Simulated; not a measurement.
# IrCs2F6, PBE: a self-consistent calculation at fixed positions

Program: an electronic-structure code (development build), plane waves with its own PAW datasets. The cell is strained, with displaced atoms. It was generated, and needn't be a real material.

## Input

Lengths are in Å, energies in eV and positions fractional. Keys for the starting density, mixing and convergence are left out.

```yaml
crystal:
  lattice:
    - [6.391166, 0.002088, 0.05325]
    - [-3.193775, 5.50029, 0.000558]
    - [0.042725, 0.025185, 5.165042]
  atoms:
    - { symbol: Ir, position: [0.00433, 0.995442, 0.506081] }
    - { symbol: Cs, position: [0.669652, 0.333056, 0.196259] }
    - { symbol: Cs, position: [0.347991, 0.676542, 0.804781] }
    - { symbol: F, position: [0.149381, 0.304348, 0.28285] }
    - { symbol: F, position: [0.709356, 0.860416, 0.285875] }
    - { symbol: F, position: [0.156519, 0.858209, 0.291358] }
    - { symbol: F, position: [0.296773, 0.155162, 0.704185] }
    - { symbol: F, position: [0.839033, 0.696836, 0.706384] }
    - { symbol: F, position: [0.837791, 0.142523, 0.71177] }
kpoints:
  mp_grid: { grid: [3, 3, 4], shift: [0.5, 0.0, 0.0] }
magnetization:
  spin_polarized: false
scf:
  occupations: { method: fermi_dirac }
  lower_state_search: "off"
hamiltonian:
  pseudopotentials: { kind: paw }
  xc: pbe
basis:
  ecutwfc: 420
```

## Result

- Free energy: -28130.1793 eV per cell, -3125.5755 eV per atom (its zero depends on the PAW datasets)
- Energy extrapolated to zero smearing: -28130.0468 eV per cell
- Valence electrons: 77
- k-points at the start of the run: 19
- Spin: not polarised

Electrons near each atom are the smooth valence density's integral over a sphere (radii in Å: Ir 1.40, Cs 1.40, F 0.96). The spheres may overlap, only waves up to 11 Å⁻¹ are summed, and the values aren't ionic charges.

| Atom | Electrons |
|---|---|
| Ir 1 | 16.28 |
| Cs 2 | 6.69 |
| Cs 3 | 6.69 |
| F 4 | 6.66 |
| F 5 | 6.68 |
| F 6 | 6.70 |
| F 7 | 6.70 |
| F 8 | 6.70 |
| F 9 | 6.67 |

Long-wave Fourier components of the smooth valence density, as its integral over the cell times exp(-iG·r), in electrons:

| h k l | d, Å | Re | Im |
|---|---|---|---|
| 1 0 0 | 5.527 | 18.3 | 0.47 |
| 1 -1 0 | 5.525 | 19.4 | -0.09 |
| 0 1 0 | 5.501 | 19.9 | 0.15 |
| 0 0 1 | 5.164 | -19.3 | 0.29 |
| 1 0 1 | 3.810 | -16.8 | -0.29 |
| 1 -1 1 | 3.791 | -15.2 | 2.21 |
| 0 1 1 | 3.784 | -15.6 | -0.11 |
| 1 -1 -1 | 3.755 | -16.1 | 0.41 |
| 0 1 -1 | 3.747 | -15.7 | -0.59 |
| 1 0 -1 | 3.738 | -13.9 | 1.08 |
| 2 -1 0 | 3.195 | 6.73 | -1.06 |
| 1 1 0 | 3.182 | 6.69 | -0.02 |
| 1 -2 0 | 3.180 | 6.75 | -0.65 |
| 2 0 0 | 2.764 | -10.3 | -0.34 |

This state isn't known to be the ground state.
